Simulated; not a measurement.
# B3CPd4Ir4, PBE: a self-consistent calculation at fixed positions

Program: an electronic-structure code (development build), plane waves with its own PAW datasets. The cell is a crystal's, with a point defect. It was generated, and needn't be a real material.

## Input

Lengths are in Å, energies in eV and positions fractional. Keys for the starting density, mixing and convergence are left out.

```yaml
crystal:
  lattice:
    - [-0.05784, 4.441786, 3.336761]
    - [0.010115, -4.450877, 3.348804]
    - [5.139854, -0.034701, -3.379295]
  atoms:
    - { symbol: B, position: [0.732611, 0.351997, 0.994739] }
    - { symbol: B, position: [0.342484, 0.731655, 0.03044] }
    - { symbol: C, position: [0.478902, 0.573891, 0.517183] }
    - { symbol: B, position: [0.03609, 0.978248, 0.430336] }
    - { symbol: Pd, position: [0.880247, 0.499237, 0.733354] }
    - { symbol: Pd, position: [0.816572, 0.128959, 0.267091] }
    - { symbol: Pd, position: [0.845931, 0.052854, 0.763691] }
    - { symbol: Pd, position: [0.334314, 0.127386, 0.272311] }
    - { symbol: Ir, position: [0.634614, 0.579717, 0.230633] }
    - { symbol: Ir, position: [0.313542, 0.364601, 0.719121] }
    - { symbol: Ir, position: [0.122995, 0.592312, 0.226932] }
    - { symbol: Ir, position: [0.370599, 0.88365, 0.753645] }
kpoints:
  mp_grid: { grid: [4, 4, 4], shift: [0.5, 0.5, 0.5] }
magnetization:
  spin_polarized: false
scf:
  occupations: { method: fermi_dirac }
  lower_state_search: "off"
hamiltonian:
  pseudopotentials: { kind: paw }
  xc: pbe
basis:
  ecutwfc: 420
```

## Result

- Free energy: -76349.5934 eV per cell, -6362.4661 eV per atom (its zero depends on the PAW datasets)
- Energy extrapolated to zero smearing: -76349.4944 eV per cell
- Valence electrons: 153
- k-points at the start of the run: 32
- Spin: not polarised

Electrons near each atom are the smooth valence density's integral over a sphere (radii in Å: B 1.15, C 1.06, Pd 1.40, Ir 1.40). The spheres may overlap, only waves up to 11 Å⁻¹ are summed, and the values aren't ionic charges.

| Atom | Electrons |
|---|---|
| B 1 | 3.66 |
| B 2 | 3.15 |
| C 3 | 3.69 |
| B 4 | 3.41 |
| Pd 5 | 17.50 |
| Pd 6 | 17.70 |
| Pd 7 | 17.44 |
| Pd 8 | 17.52 |
| Ir 9 | 16.35 |
| Ir 10 | 16.32 |
| Ir 11 | 16.43 |
| Ir 12 | 16.09 |

Long-wave Fourier components of the smooth valence density, as its integral over the cell times exp(-iG·r), in electrons:

| h k l | d, Å | Re | Im |
|---|---|---|---|
| 0 0 1 | 5.115 | -3.46 | -0.86 |
| 1 0 -1 | 4.772 | 0.33 | -0.96 |
| 0 1 -1 | 4.746 | -0.35 | 3.28 |
| 0 1 0 | 4.737 | -4.26 | -11.6 |
| 1 0 0 | 4.692 | 1.70 | 1.18 |
| 1 -1 0 | 4.446 | -8.29 | 5.58 |
| 1 -1 -1 | 3.381 | 1.37 | 5.52 |
| 1 1 -1 | 3.342 | -1.42 | 3.38 |
| 1 -1 1 | 3.330 | -15.2 | -4.39 |
| 1 0 -2 | 2.901 | -2.83 | -4.19 |
| 0 1 -2 | 2.879 | -6.89 | -5.06 |
| 0 1 1 | 2.873 | -2.61 | 4.01 |
| 1 0 1 | 2.847 | 0.37 | 6.74 |
| 1 1 -2 | 2.817 | 6.96 | -4.53 |

This state isn't known to be the ground state.
